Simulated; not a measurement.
# Co2RbO6Na7, a composed functional: a self-consistent calculation at fixed positions

Program: an electronic-structure code (development build), plane waves with its own PAW datasets. The cell is strained, with displaced atoms. It was generated, and needn't be a real material.

## Input

Lengths are in Å, energies in eV and positions fractional. Keys for the starting density, mixing and convergence are left out.

```yaml
crystal:
  lattice:
    - [0.067505, 4.460155, -0.005093]
    - [5.378785, -2.146413, 0.003977]
    - [0.191349, 0.015476, -10.806266]
  atoms:
    - { symbol: Co, position: [0.608134, 0.169388, 0.725687] }
    - { symbol: Co, position: [0.405175, 0.837833, 0.227649] }
    - { symbol: Rb, position: [0.033696, 0.976695, 0.012586] }
    - { symbol: O, position: [0.648016, 0.383627, 0.602653] }
    - { symbol: O, position: [0.279387, 0.646191, 0.403312] }
    - { symbol: O, position: [0.303645, 0.592633, 0.091222] }
    - { symbol: O, position: [0.682121, 0.401614, 0.902991] }
    - { symbol: Na, position: [0.260968, 0.534767, 0.89379] }
    - { symbol: Na, position: [0.749019, 0.455958, 0.108432] }
    - { symbol: Na, position: [0.496901, 0.014538, 0.501229] }
    - { symbol: Na, position: [0.901631, 0.722217, 0.71576] }
    - { symbol: Na, position: [0.128457, 0.294061, 0.282882] }
    - { symbol: O, position: [0.385888, 0.764343, 0.715201] }
    - { symbol: O, position: [0.598173, 0.133693, 0.260038] }
    - { symbol: Na, position: [0.298377, 0.497467, 0.601398] }
    - { symbol: Na, position: [0.767768, 0.567559, 0.393236] }
kpoints:
  mp_grid: { grid: [4, 4, 2], shift: [0.5, 0.0, 0.5] }
magnetization:
  spin_polarized: false
scf:
  occupations: { method: gaussian, width: 0.0268 }
  lower_state_search: "off"
hamiltonian:
  pseudopotentials: { kind: paw }
  xc: { exchange: r2scan, correlation: pbesol }
basis:
  ecutwfc: 500
```

## Result

- Free energy: -27407.8455 eV per cell, -1712.9903 eV per atom (its zero depends on the PAW datasets)
- Energy extrapolated to zero smearing: -27407.8365 eV per cell
- Valence electrons: 142
- k-points at the start of the run: 16
- Spin: not polarised

Electrons near each atom are the smooth valence density's integral over a sphere (radii in Å: Co 1.39, Rb 1.40, O 0.95, Na 1.40). The spheres may overlap, only waves up to 11 Å⁻¹ are summed, and the values aren't ionic charges.

| Atom | Electrons |
|---|---|
| Co 1 | 16.58 |
| Co 2 | 17.22 |
| Rb 3 | 7.48 |
| O 4 | 5.74 |
| O 5 | 5.61 |
| O 6 | 5.61 |
| O 7 | 5.53 |
| Na 8 | 8.53 |
| Na 9 | 8.45 |
| Na 10 | 8.40 |
| Na 11 | 8.56 |
| Na 12 | 8.39 |
| O 13 | 5.64 |
| O 14 | 5.75 |
| Na 15 | 9.12 |
| Na 16 | 8.43 |

Long-wave Fourier components of the smooth valence density, as its integral over the cell times exp(-iG·r), in electrons:

| h k l | d, Å | Re | Im |
|---|---|---|---|
| 0 0 1 | 10.806 | -5.79 | -0.62 |
| 0 1 0 | 5.410 | -17.4 | 4.94 |
| 0 0 2 | 5.403 | -24.4 | -11.7 |
| 0 1 1 | 4.872 | 6.59 | -3.63 |
| 0 1 -1 | 4.804 | -11.8 | 5.13 |
| 1 0 0 | 4.167 | -32.2 | -2.89 |
| 1 -1 0 | 4.079 | -35.1 | -1.27 |
| 1 0 1 | 3.900 | -0.20 | -4.44 |
| 1 0 -1 | 3.877 | 24.8 | 0.15 |
| 0 1 2 | 3.857 | -14.3 | -3.45 |
| 1 -1 -1 | 3.821 | -4.53 | -1.59 |
| 1 -1 1 | 3.810 | 19.9 | 3.48 |
| 0 1 -2 | 3.790 | -14.1 | 4.37 |
| 0 0 3 | 3.602 | 11.2 | 0.36 |

This state isn't known to be the ground state.
